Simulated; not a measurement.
# Sr4Li8, r2SCAN: a self-consistent calculation at fixed positions

Program: an electronic-structure code (development build), plane waves with its own PAW datasets. The cell is a known structure type with other elements put in, at an estimated volume. It was generated, and needn't be a real material.

## Input

Lengths are in Å, energies in eV and positions fractional. Keys for the starting density, mixing and convergence are left out.

```yaml
crystal:
  lattice:
    - [9.651061, 0.0, 0.0]
    - [0.0, 3.851656, 0.0]
    - [0.0, 0.0, 6.563473]
  atoms:
    - { symbol: Sr, position: [0.17, 0.25, 0.13] }
    - { symbol: Sr, position: [0.33, 0.75, 0.63] }
    - { symbol: Sr, position: [0.67, 0.25, 0.37] }
    - { symbol: Sr, position: [0.83, 0.75, 0.87] }
    - { symbol: Li, position: [0.392, 0.25, 0.377] }
    - { symbol: Li, position: [0.108, 0.75, 0.877] }
    - { symbol: Li, position: [0.892, 0.25, 0.123] }
    - { symbol: Li, position: [0.608, 0.75, 0.623] }
    - { symbol: Li, position: [0.38, 0.25, 0.883] }
    - { symbol: Li, position: [0.12, 0.75, 0.383] }
    - { symbol: Li, position: [0.88, 0.25, 0.617] }
    - { symbol: Li, position: [0.62, 0.75, 0.117] }
kpoints:
  mp_grid: { grid: [2, 5, 3], shift: [0.5, 0.0, 0.0] }
magnetization:
  spin_polarized: false
scf:
  occupations: { method: fermi_dirac }
  lower_state_search: "off"
hamiltonian:
  pseudopotentials: { kind: paw }
  xc: r2scan
basis:
  ecutwfc: 500
```

## Result

- Free energy: -15847.6168 eV per cell, -1320.6347 eV per atom (its zero depends on the PAW datasets)
- Energy extrapolated to zero smearing: -15847.4587 eV per cell
- Valence electrons: 64
- k-points at the start of the run: 6
- Spin: not polarised

Electrons near each atom are the smooth valence density's integral over a sphere (radii in Å: Sr 1.40, Li 1.40). The spheres may overlap, only waves up to 11 Å⁻¹ are summed, and the values aren't ionic charges.

| Atom | Electrons |
|---|---|
| Sr 1 | 8.27 |
| Sr 2 | 8.27 |
| Sr 3 | 8.27 |
| Sr 4 | 8.27 |
| Li 5 | 2.86 |
| Li 6 | 2.86 |
| Li 7 | 2.86 |
| Li 8 | 2.86 |
| Li 9 | 2.74 |
| Li 10 | 2.74 |
| Li 11 | 2.74 |
| Li 12 | 2.74 |

Long-wave Fourier components of the smooth valence density, as its integral over the cell times exp(-iG·r), in electrons:

| h k l | d, Å | Re | Im |
|---|---|---|---|
| 1 0 1 | 5.427 | 10.1 | 0.00 |
| 1 0 -1 | 5.427 | 10.1 | 0.00 |
| 2 0 0 | 4.825 | -12.3 | 0.00 |
| 2 0 1 | 3.888 | -14.3 | 0.00 |
| 2 0 -1 | 3.888 | 14.3 | 0.00 |
| 0 1 1 | 3.322 | -14.7 | 0.00 |
| 0 1 -1 | 3.322 | 14.7 | 0.00 |
| 1 1 1 | 3.141 | -11.6 | 0.00 |
| 1 1 -1 | 3.141 | -11.6 | 0.00 |
| 1 -1 1 | 3.141 | 11.6 | 0.00 |
| 1 -1 -1 | 3.141 | 11.6 | 0.00 |
| 1 0 2 | 3.107 | -6.90 | 0.00 |
| 1 0 -2 | 3.107 | 6.90 | 0.00 |
| 2 1 0 | 3.010 | -1.68 | 0.00 |

This state isn't known to be the ground state.
